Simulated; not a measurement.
# Sb3CuZr2, r2SCAN: a self-consistent calculation at fixed positions

Program: an electronic-structure code (development build), plane waves with its own PAW datasets. The cell is a known structure type with other elements put in, at an estimated volume. It was generated, and needn't be a real material.

## Input

Lengths are in Å, energies in eV and positions fractional. Keys for the starting density, mixing and convergence are left out.

```yaml
crystal:
  lattice:
    - [3.903581, 0.0, 0.0]
    - [0.0, 3.903581, 0.0]
    - [0.0, 0.0, 8.55521]
  atoms:
    - { symbol: Sb, position: [0.5, 0.5, 0.0] }
    - { symbol: Cu, position: [0.0, 0.0, 0.0] }
    - { symbol: Zr, position: [0.0, 0.5, 0.734] }
    - { symbol: Zr, position: [0.5, 0.0, 0.266] }
    - { symbol: Sb, position: [0.0, 0.5, 0.382] }
    - { symbol: Sb, position: [0.5, 0.0, 0.618] }
kpoints:
  mp_grid: { grid: [5, 5, 2], shift: [0.5, 0.5, 0.5] }
magnetization:
  spin_polarized: false
scf:
  occupations: { method: fermi_dirac }
  lower_state_search: "off"
hamiltonian:
  pseudopotentials: { kind: paw }
  xc: r2scan
basis:
  ecutwfc: 500
```

## Result

- Free energy: -34521.8730 eV per cell, -5753.6455 eV per atom (its zero depends on the PAW datasets)
- Energy extrapolated to zero smearing: -34521.8287 eV per cell
- Valence electrons: 88
- k-points at the start of the run: 6
- Spin: not polarised

Electrons near each atom are the smooth valence density's integral over a sphere (radii in Å: Sb 1.40, Cu 1.40, Zr 1.40). The spheres may overlap, only waves up to 11 Å⁻¹ are summed, and the values aren't ionic charges.

| Atom | Electrons |
|---|---|
| Sb 1 | 13.26 |
| Cu 2 | 18.52 |
| Zr 3 | 10.02 |
| Zr 4 | 10.02 |
| Sb 5 | 13.31 |
| Sb 6 | 13.31 |

Long-wave Fourier components of the smooth valence density, as its integral over the cell times exp(-iG·r), in electrons:

| h k l | d, Å | Re | Im |
|---|---|---|---|
| 0 0 1 | 8.555 | 9.51 | 0.00 |
| 0 0 2 | 4.278 | 13.7 | 0.00 |
| 0 1 0 | 3.904 | 5.31 | 0.00 |
| 1 0 0 | 3.904 | 5.31 | 0.00 |
| 0 1 1 | 3.551 | 5.49 | -0.26 |
| 0 1 -1 | 3.551 | 5.49 | 0.26 |
| 1 0 1 | 3.551 | 5.49 | 0.26 |
| 1 0 -1 | 3.551 | 5.49 | -0.26 |
| 0 1 2 | 2.883 | 5.75 | -14.9 |
| 0 1 -2 | 2.883 | 5.75 | 14.9 |
| 1 0 2 | 2.883 | 5.75 | 14.9 |
| 1 0 -2 | 2.883 | 5.75 | -14.9 |
| 0 0 3 | 2.852 | 36.5 | 0.00 |
| 1 1 0 | 2.760 | -4.78 | 0.00 |

This state isn't known to be the ground state.
